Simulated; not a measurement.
# YbF3, r2SCAN: a self-consistent calculation at fixed positions

Program: an electronic-structure code (development build), plane waves with its own PAW datasets. The system is an isolated atom, molecule or cluster in a periodic box.

## Input

Lengths are in Å, energies in eV and positions fractional. Keys for the starting density, mixing and convergence are left out.

```yaml
crystal:
  lattice:
    - [12.556633, 0.0, 0.0]
    - [0.0, 12.556633, 0.0]
    - [0.0, 0.0, 12.556633]
  atoms:
    - { symbol: Yb, position: [0.5, 0.5, 0.5] }
    - { symbol: F, position: [0.694269677, 0.5, 0.5] }
    - { symbol: F, position: [0.402865162, 0.668242475, 0.5] }
    - { symbol: F, position: [0.402865162, 0.331757525, 0.5] }
kpoints:
  mp_grid: { grid: [1, 1, 1], shift: [0.0, 0.0, 0.0] }
magnetization:
  spin_polarized: false
scf:
  occupations: { method: fermi_dirac, width: 0.0217 }
  lower_state_search: standard
hamiltonian:
  pseudopotentials: { kind: paw }
  xc: r2scan
basis:
  ecutwfc: 500
```

## Result

- Free energy: -16234.6052 eV per cell, -4058.6513 eV per atom (its zero depends on the PAW datasets)
- Energy extrapolated to zero smearing: -16234.5812 eV per cell
- Valence electrons: 45
- k-points at the start of the run: 1
- Spin: not polarised

Electrons near each atom are the smooth valence density's integral over a sphere (radii in Å: Yb 1.40, F 0.96). The spheres may overlap, only waves up to 11 Å⁻¹ are summed, and the values aren't ionic charges.

| Atom | Electrons |
|---|---|
| Yb 1 | 21.62 |
| F 2 | 6.59 |
| F 3 | 6.59 |
| F 4 | 6.59 |

Long-wave Fourier components of the smooth valence density, as its integral over the cell times exp(-iG·r), in electrons:

| h k l | d, Å | Re | Im |
|---|---|---|---|
| 0 0 1 | 12.557 | -44.2 | 0.00 |
| 0 1 0 | 12.557 | -36.6 | 0.00 |
| 1 0 0 | 12.557 | -36.6 | -1.52 |
| 0 1 1 | 8.879 | 35.9 | 0.00 |
| 0 1 -1 | 8.879 | 35.9 | 0.00 |
| 1 0 1 | 8.879 | 35.9 | 1.49 |
| 1 0 -1 | 8.879 | 35.9 | 1.49 |
| 1 1 0 | 8.879 | 29.9 | -2.72 |
| 1 -1 0 | 8.879 | 29.9 | -2.72 |
| 1 1 1 | 7.250 | -29.3 | 2.66 |
| 1 1 -1 | 7.250 | -29.3 | 2.66 |
| 1 -1 1 | 7.250 | -29.3 | 2.66 |
| 1 -1 -1 | 7.250 | -29.3 | 2.66 |
| 0 0 2 | 6.278 | 41.8 | 0.00 |

This state isn't known to be the ground state.
